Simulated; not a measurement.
# DyIn3, PBE: a self-consistent calculation at fixed positions

Program: an electronic-structure code (development build), plane waves with its own PAW datasets. The cell is a known structure type with other elements put in, at an estimated volume. It was generated, and needn't be a real material.

## Input

Lengths are in Å, energies in eV and positions fractional. Keys for the starting density, mixing and convergence are left out.

```yaml
crystal:
  lattice:
    - [4.951497, 0.0, 0.0]
    - [0.0, 4.951497, 0.0]
    - [0.0, 0.0, 4.951497]
  atoms:
    - { symbol: Dy, position: [0.0, 0.0, 0.0] }
    - { symbol: In, position: [0.0, 0.5, 0.5] }
    - { symbol: In, position: [0.5, 0.0, 0.5] }
    - { symbol: In, position: [0.5, 0.5, 0.0] }
kpoints:
  mp_grid: { grid: [4, 4, 4], shift: [0.5, 0.5, 0.5] }
magnetization:
  spin_polarized: false
scf:
  occupations: { method: fermi_dirac }
  lower_state_search: "off"
hamiltonian:
  pseudopotentials: { kind: paw }
  xc: pbe
basis:
  ecutwfc: 420
```

## Result

- Free energy: -27396.7350 eV per cell, -6849.1837 eV per atom (its zero depends on the PAW datasets)
- Energy extrapolated to zero smearing: -27396.3188 eV per cell
- Valence electrons: 59
- k-points at the start of the run: 4
- Spin: not polarised

Electrons near each atom are the smooth valence density's integral over a sphere (radii in Å: Dy 1.40, In 1.40). The spheres may overlap, only waves up to 11 Å⁻¹ are summed, and the values aren't ionic charges.

| Atom | Electrons |
|---|---|
| Dy 1 | 17.81 |
| In 2 | 11.34 |
| In 3 | 11.34 |
| In 4 | 11.34 |

Long-wave Fourier components of the smooth valence density, as its integral over the cell times exp(-iG·r), in electrons:

| h k l | d, Å | Re | Im |
|---|---|---|---|
| 0 0 1 | 4.952 | 6.02 | 0.00 |
| 0 1 0 | 4.952 | 6.02 | 0.00 |
| 1 0 0 | 4.952 | 6.02 | 0.00 |
| 0 1 1 | 3.501 | 5.37 | 0.00 |
| 0 1 -1 | 3.501 | 5.37 | 0.00 |
| 1 0 1 | 3.501 | 5.37 | 0.00 |
| 1 0 -1 | 3.501 | 5.37 | 0.00 |
| 1 1 0 | 3.501 | 5.37 | 0.00 |
| 1 -1 0 | 3.501 | 5.37 | 0.00 |
| 1 1 1 | 2.859 | 33.8 | 0.00 |
| 1 1 -1 | 2.859 | 33.8 | 0.00 |
| 1 -1 1 | 2.859 | 33.8 | 0.00 |
| 1 -1 -1 | 2.859 | 33.8 | 0.00 |
| 0 0 2 | 2.476 | 29.6 | 0.00 |

This state isn't known to be the ground state.
